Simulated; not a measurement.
# SZr, r2SCAN: a self-consistent calculation at fixed positions

Program: an electronic-structure code (development build), plane waves with its own PAW datasets. The system is an isolated atom, molecule or cluster in a periodic box.

## Input

Lengths are in Å, energies in eV and positions fractional. Keys for the starting density, mixing and convergence are left out.

```yaml
crystal:
  lattice:
    - [10.192434, 0.0, 0.0]
    - [0.0, 9.65194, 0.0]
    - [0.0, 0.0, 10.706748]
  atoms:
    - { symbol: S, position: [0.898907, 0.484991, 0.941923] }
    - { symbol: Zr, position: [0.058027, 0.488523, 0.742087] }
kpoints:
  mp_grid: { grid: [1, 1, 1], shift: [0.0, 0.0, 0.0] }
magnetization:
  spin_polarized: false
scf:
  occupations: { method: gaussian, width: 0.0824 }
  lower_state_search: "off"
hamiltonian:
  pseudopotentials: { kind: paw }
  xc: r2scan
basis:
  ecutwfc: 500
```

## Result

- Free energy: -5095.3037 eV per cell, -2547.6518 eV per atom (its zero depends on the PAW datasets)
- Energy extrapolated to zero smearing: -5095.2963 eV per cell
- Valence electrons: 18
- k-points at the start of the run: 1
- Spin: not polarised

Electrons near each atom are the smooth valence density's integral over a sphere (radii in Å: S 1.32, Zr 1.40). The spheres may overlap, only waves up to 11 Å⁻¹ are summed, and the values aren't ionic charges.

| Atom | Electrons |
|---|---|
| S 1 | 4.99 |
| Zr 2 | 9.55 |

Long-wave Fourier components of the smooth valence density, as its integral over the cell times exp(-iG·r), in electrons:

| h k l | d, Å | Re | Im |
|---|---|---|---|
| 0 0 1 | 10.707 | 5.13 | 13.0 |
| 1 0 0 | 10.192 | 14.8 | -0.25 |
| 0 1 0 | 9.652 | -16.4 | -1.31 |
| 1 0 1 | 7.382 | 6.05 | 14.1 |
| 1 0 -1 | 7.382 | 1.45 | -7.90 |
| 0 1 1 | 7.169 | -3.75 | -12.3 |
| 0 1 -1 | 7.169 | -5.55 | 11.4 |
| 1 1 0 | 7.008 | -13.5 | -0.81 |
| 1 -1 0 | 7.008 | -13.6 | 1.34 |
| 1 1 1 | 5.864 | -4.51 | -13.4 |
| 1 1 -1 | 5.864 | -1.77 | 7.10 |
| 1 -1 1 | 5.864 | -6.57 | -12.5 |
| 1 -1 -1 | 5.864 | -0.77 | 7.50 |
| 0 0 2 | 5.353 | -5.42 | 2.54 |

This state isn't known to be the ground state.
